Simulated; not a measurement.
# Cd4Pd4Fe4, PBE: a self-consistent calculation at fixed positions

Program: an electronic-structure code (development build), plane waves with its own PAW datasets. The cell is a known structure type with other elements put in, then strained and with its atoms displaced. It was generated, and needn't be a real material.

## Input

Lengths are in Å, energies in eV and positions fractional. Keys for the starting density, mixing and convergence are left out.

```yaml
crystal:
  lattice:
    - [6.491286, -0.049624, -0.008212]
    - [-0.029259, 4.010229, -0.094352]
    - [-0.009509, -0.185293, 7.723026]
  atoms:
    - { symbol: Cd, position: [0.161746, 0.303262, 0.069411] }
    - { symbol: Cd, position: [0.353363, 0.758815, 0.587013] }
    - { symbol: Cd, position: [0.655413, 0.252358, 0.45506] }
    - { symbol: Cd, position: [0.858484, 0.744205, 0.919713] }
    - { symbol: Pd, position: [0.256693, 0.233316, 0.369558] }
    - { symbol: Pd, position: [0.224705, 0.75848, 0.868082] }
    - { symbol: Pd, position: [0.732745, 0.225532, 0.157046] }
    - { symbol: Pd, position: [0.718248, 0.726327, 0.622798] }
    - { symbol: Fe, position: [0.050908, 0.204777, 0.694324] }
    - { symbol: Fe, position: [0.470025, 0.777907, 0.200627] }
    - { symbol: Fe, position: [0.556072, 0.220089, 0.81854] }
    - { symbol: Fe, position: [0.965236, 0.746828, 0.31826] }
kpoints:
  mp_grid: { grid: [3, 5, 3], shift: [0.0, 0.5, 0.0] }
magnetization:
  spin_polarized: false
scf:
  occupations: { method: fermi_dirac }
  lower_state_search: "off"
hamiltonian:
  pseudopotentials: { kind: paw }
  xc: pbe
basis:
  ecutwfc: 420
```

## Result

- Free energy: -78819.9691 eV per cell, -6568.3308 eV per atom (its zero depends on the PAW datasets)
- Energy extrapolated to zero smearing: -78819.4493 eV per cell
- Valence electrons: 216
- k-points at the start of the run: 23
- Spin: not polarised

Electrons near each atom are the smooth valence density's integral over a sphere (radii in Å: Cd 1.40, Pd 1.40, Fe 1.40). The spheres may overlap, only waves up to 11 Å⁻¹ are summed, and the values aren't ionic charges.

| Atom | Electrons |
|---|---|
| Cd 1 | 19.04 |
| Cd 2 | 19.22 |
| Cd 3 | 19.31 |
| Cd 4 | 19.05 |
| Pd 5 | 17.43 |
| Pd 6 | 17.65 |
| Pd 7 | 17.41 |
| Pd 8 | 17.73 |
| Fe 9 | 15.25 |
| Fe 10 | 15.26 |
| Fe 11 | 15.22 |
| Fe 12 | 15.16 |

Long-wave Fourier components of the smooth valence density, as its integral over the cell times exp(-iG·r), in electrons:

| h k l | d, Å | Re | Im |
|---|---|---|---|
| 0 0 1 | 7.716 | -4.04 | 3.25 |
| 1 0 0 | 6.491 | -3.18 | -0.07 |
| 1 0 -1 | 4.975 | 18.2 | -5.61 |
| 1 0 1 | 4.960 | 19.5 | -2.75 |
| 0 1 0 | 4.006 | 5.31 | 1.48 |
| 0 0 2 | 3.858 | -5.95 | 0.54 |
| 0 1 -1 | 3.627 | 16.2 | -1.59 |
| 0 1 1 | 3.489 | -21.2 | 3.05 |
| 1 -1 0 | 3.432 | -5.01 | -2.78 |
| 1 1 0 | 3.387 | -3.45 | 3.10 |
| 1 0 -2 | 3.321 | -4.71 | -9.74 |
| 1 0 2 | 3.312 | 4.26 | 10.9 |
| 2 0 0 | 3.245 | -25.3 | -14.1 |
| 1 -1 1 | 3.183 | 2.74 | 5.02 |

This state isn't known to be the ground state.
